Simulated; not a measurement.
# P2Zn2As4, a composed functional: a self-consistent calculation at fixed positions

Program: an electronic-structure code (development build), plane waves with its own PAW datasets. The cell is a known structure type with other elements put in, at an estimated volume. It was generated, and needn't be a real material.

## Input

Lengths are in Å, energies in eV and positions fractional. Keys for the starting density, mixing and convergence are left out.

```yaml
crystal:
  lattice:
    - [0.0, 5.646302, 0.0]
    - [5.646302, 0.0, 0.0]
    - [2.823151, 2.823151, -5.563572]
  atoms:
    - { symbol: P, position: [0.5, 0.5, 0.0] }
    - { symbol: P, position: [0.25, 0.75, 0.5] }
    - { symbol: Zn, position: [0.0, 0.0, 0.0] }
    - { symbol: Zn, position: [0.75, 0.25, 0.5] }
    - { symbol: As, position: [0.375, 0.389, 0.75] }
    - { symbol: As, position: [0.611, 0.125, 0.25] }
    - { symbol: As, position: [0.875, 0.861, 0.75] }
    - { symbol: As, position: [0.139, 0.625, 0.25] }
kpoints:
  mp_grid: { grid: [4, 4, 3], shift: [0.5, 0.5, 0.5] }
magnetization:
  spin_polarized: false
scf:
  occupations: { method: fermi_dirac, width: 0.0134 }
  lower_state_search: "off"
hamiltonian:
  pseudopotentials: { kind: paw }
  xc: { exchange: r2scan, correlation: pbe }
basis:
  ecutwfc: 500
```

## Result

- Free energy: -27623.6669 eV per cell, -3452.9584 eV per atom (its zero depends on the PAW datasets)
- Energy extrapolated to zero smearing: -27623.6640 eV per cell
- Valence electrons: 94
- k-points at the start of the run: 16
- Spin: not polarised

Electrons near each atom are the smooth valence density's integral over a sphere (radii in Å: P 1.39, Zn 1.40, As 1.40). The spheres may overlap, only waves up to 11 Å⁻¹ are summed, and the values aren't ionic charges.

| Atom | Electrons |
|---|---|
| P 1 | 4.54 |
| P 2 | 4.54 |
| Zn 3 | 11.33 |
| Zn 4 | 11.33 |
| As 5 | 14.19 |
| As 6 | 14.19 |
| As 7 | 14.19 |
| As 8 | 14.19 |

Long-wave Fourier components of the smooth valence density, as its integral over the cell times exp(-iG·r), in electrons:

| h k l | d, Å | Re | Im |
|---|---|---|---|
| 0 1 0 | 5.035 | 5.41 | -5.41 |
| 0 1 1 | 5.035 | 5.41 | 5.42 |
| 1 0 0 | 5.035 | 5.41 | 5.41 |
| 1 0 1 | 5.035 | 5.42 | -5.41 |
| 1 1 0 | 3.244 | 21.5 | 42.1 |
| 1 1 2 | 3.244 | 21.5 | -42.1 |
| 1 -1 1 | 3.244 | 21.5 | 42.1 |
| 1 -1 -1 | 3.244 | 21.5 | -42.1 |
| 0 1 2 | 3.100 | 8.11 | -8.11 |
| 0 1 -1 | 3.100 | 8.11 | 8.11 |
| 1 0 2 | 3.100 | 8.11 | 8.11 |
| 1 0 -1 | 3.100 | 8.11 | -8.11 |
| 0 2 1 | 2.823 | -19.0 | 0.00 |
| 2 0 1 | 2.823 | -19.0 | 0.00 |

This state isn't known to be the ground state.
